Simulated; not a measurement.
# Ca2Bi2C2O6, PBE: a self-consistent calculation at fixed positions

Program: an electronic-structure code (development build), plane waves with its own PAW datasets. The cell is a known structure type with other elements put in, then strained and with its atoms displaced. It was generated, and needn't be a real material.

## Input

Lengths are in Å, energies in eV and positions fractional. Keys for the starting density, mixing and convergence are left out.

```yaml
crystal:
  lattice:
    - [5.146514, -0.094377, -0.090066]
    - [-2.65499, 4.42304, 0.053623]
    - [-0.217835, 0.023991, 12.181401]
  atoms:
    - { symbol: Ca, position: [0.347437, 0.667951, 0.296874] }
    - { symbol: Ca, position: [0.651388, 0.328694, 0.803065] }
    - { symbol: Bi, position: [0.341043, 0.660273, 0.997456] }
    - { symbol: Bi, position: [0.663133, 0.334669, 0.497389] }
    - { symbol: C, position: [0.984772, 0.986934, 0.418996] }
    - { symbol: C, position: [0.998763, 0.015087, 0.923571] }
    - { symbol: O, position: [0.105728, 0.835444, 0.424849] }
    - { symbol: O, position: [0.280723, 0.138762, 0.928748] }
    - { symbol: O, position: [0.149669, 0.29658, 0.427705] }
    - { symbol: O, position: [0.86376, 0.149392, 0.920363] }
    - { symbol: O, position: [0.725903, 0.860335, 0.422685] }
    - { symbol: O, position: [0.845731, 0.708499, 0.923105] }
kpoints:
  mp_grid: { grid: [4, 4, 2], shift: [0.0, 0.0, 0.0] }
magnetization:
  spin_polarized: false
scf:
  occupations: { method: fermi_dirac }
  lower_state_search: "off"
hamiltonian:
  pseudopotentials: { kind: paw }
  xc: pbe
basis:
  ecutwfc: 420
```

## Result

- Free energy: -32330.7961 eV per cell, -2694.2330 eV per atom (its zero depends on the PAW datasets)
- Energy extrapolated to zero smearing: -32330.7248 eV per cell
- Valence electrons: 94
- k-points at the start of the run: 20
- Spin: not polarised

Electrons near each atom are the smooth valence density's integral over a sphere (radii in Å: Ca 1.40, Bi 1.40, C 1.06, O 0.95). The spheres may overlap, only waves up to 11 Å⁻¹ are summed, and the values aren't ionic charges.

| Atom | Electrons |
|---|---|
| Ca 1 | 8.43 |
| Ca 2 | 8.49 |
| Bi 3 | 12.65 |
| Bi 4 | 12.64 |
| C 5 | 6.70 |
| C 6 | 6.30 |
| O 7 | 6.04 |
| O 8 | 6.04 |
| O 9 | 5.86 |
| O 10 | 6.08 |
| O 11 | 6.25 |
| O 12 | 5.89 |

Long-wave Fourier components of the smooth valence density, as its integral over the cell times exp(-iG·r), in electrons:

| h k l | d, Å | Re | Im |
|---|---|---|---|
| 0 0 1 | 12.176 | 0.35 | -0.12 |
| 0 0 2 | 6.088 | 35.0 | 43.2 |
| 1 -1 0 | 4.506 | 1.09 | 0.60 |
| 0 1 0 | 4.374 | -3.09 | 0.07 |
| 1 0 0 | 4.363 | -2.40 | 1.25 |
| 1 -1 -1 | 4.271 | -14.1 | 10.3 |
| 1 -1 1 | 4.182 | 14.0 | 9.31 |
| 1 0 -1 | 4.145 | 11.6 | -9.27 |
| 0 1 1 | 4.120 | 14.6 | 7.99 |
| 0 1 -1 | 4.112 | -14.2 | 7.46 |
| 1 0 1 | 4.070 | -14.2 | -9.73 |
| 0 0 3 | 4.059 | -0.56 | 0.59 |
| 1 -1 -2 | 3.679 | 5.27 | -9.35 |
| 1 0 -2 | 3.595 | 6.67 | -8.05 |

This state isn't known to be the ground state.
